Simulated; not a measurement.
# Co4Ga4Cu4, r2SCAN: a self-consistent calculation at fixed positions

Program: an electronic-structure code (development build), plane waves with its own PAW datasets. The cell is a known structure type with other elements put in, then strained and with its atoms displaced. It was generated, and needn't be a real material.

## Input

Lengths are in Å, energies in eV and positions fractional. Keys for the starting density, mixing and convergence are left out.

```yaml
crystal:
  lattice:
    - [6.5918, -0.017271, -0.005502]
    - [-0.010774, 4.074827, -0.046557]
    - [-0.005507, -0.074705, 6.541289]
  atoms:
    - { symbol: Co, position: [0.830015, 0.225503, 0.570925] }
    - { symbol: Co, position: [0.705713, 0.761493, 0.115695] }
    - { symbol: Co, position: [0.312906, 0.245921, 0.917615] }
    - { symbol: Co, position: [0.142083, 0.671322, 0.39812] }
    - { symbol: Ga, position: [0.154713, 0.257472, 0.562932] }
    - { symbol: Ga, position: [0.392768, 0.743785, 0.091445] }
    - { symbol: Ga, position: [0.631391, 0.211129, 0.903376] }
    - { symbol: Ga, position: [0.790724, 0.798614, 0.431357] }
    - { symbol: Cu, position: [0.002478, 0.214452, 0.215458] }
    - { symbol: Cu, position: [0.526071, 0.778091, 0.684179] }
    - { symbol: Cu, position: [0.52216, 0.265751, 0.345383] }
    - { symbol: Cu, position: [0.971608, 0.785538, 0.836117] }
kpoints:
  mp_grid: { grid: [3, 5, 3], shift: [0.5, 0.5, 0.0] }
magnetization:
  spin_polarized: false
scf:
  occupations: { method: fermi_dirac, width: 0.047 }
  lower_state_search: "off"
hamiltonian:
  pseudopotentials: { kind: paw }
  xc: r2scan
basis:
  ecutwfc: 500
```

## Result

- Free energy: -62204.0078 eV per cell, -5183.6673 eV per atom (its zero depends on the PAW datasets)
- Energy extrapolated to zero smearing: -62203.9760 eV per cell
- Valence electrons: 196
- k-points at the start of the run: 23
- Spin: not polarised

Electrons near each atom are the smooth valence density's integral over a sphere (radii in Å: Co 1.39, Ga 1.40, Cu 1.40). The spheres may overlap, only waves up to 11 Å⁻¹ are summed, and the values aren't ionic charges.

| Atom | Electrons |
|---|---|
| Co 1 | 17.27 |
| Co 2 | 17.08 |
| Co 3 | 16.75 |
| Co 4 | 16.91 |
| Ga 5 | 12.73 |
| Ga 6 | 12.46 |
| Ga 7 | 12.47 |
| Ga 8 | 13.05 |
| Cu 9 | 18.45 |
| Cu 10 | 18.39 |
| Cu 11 | 18.33 |
| Cu 12 | 18.19 |

Long-wave Fourier components of the smooth valence density, as its integral over the cell times exp(-iG·r), in electrons:

| h k l | d, Å | Re | Im |
|---|---|---|---|
| 1 0 0 | 6.592 | -0.35 | 13.5 |
| 0 0 1 | 6.540 | -7.63 | -5.94 |
| 1 0 -1 | 4.647 | -15.3 | -0.42 |
| 1 0 1 | 4.639 | -15.3 | -9.74 |
| 0 1 0 | 4.074 | 10.1 | -1.95 |
| 0 1 -1 | 3.494 | 13.4 | 1.15 |
| 1 -1 0 | 3.474 | 13.1 | 15.4 |
| 1 1 0 | 3.457 | -10.4 | 11.7 |
| 0 1 1 | 3.423 | -1.39 | 16.7 |
| 2 0 0 | 3.296 | 17.5 | -7.99 |
| 0 0 2 | 3.270 | 3.90 | 11.3 |
| 1 -1 1 | 3.092 | 21.6 | -10.9 |
| 1 1 -1 | 3.083 | -8.46 | 4.19 |
| 1 -1 -1 | 3.045 | 10.7 | -11.1 |

This state isn't known to be the ground state.
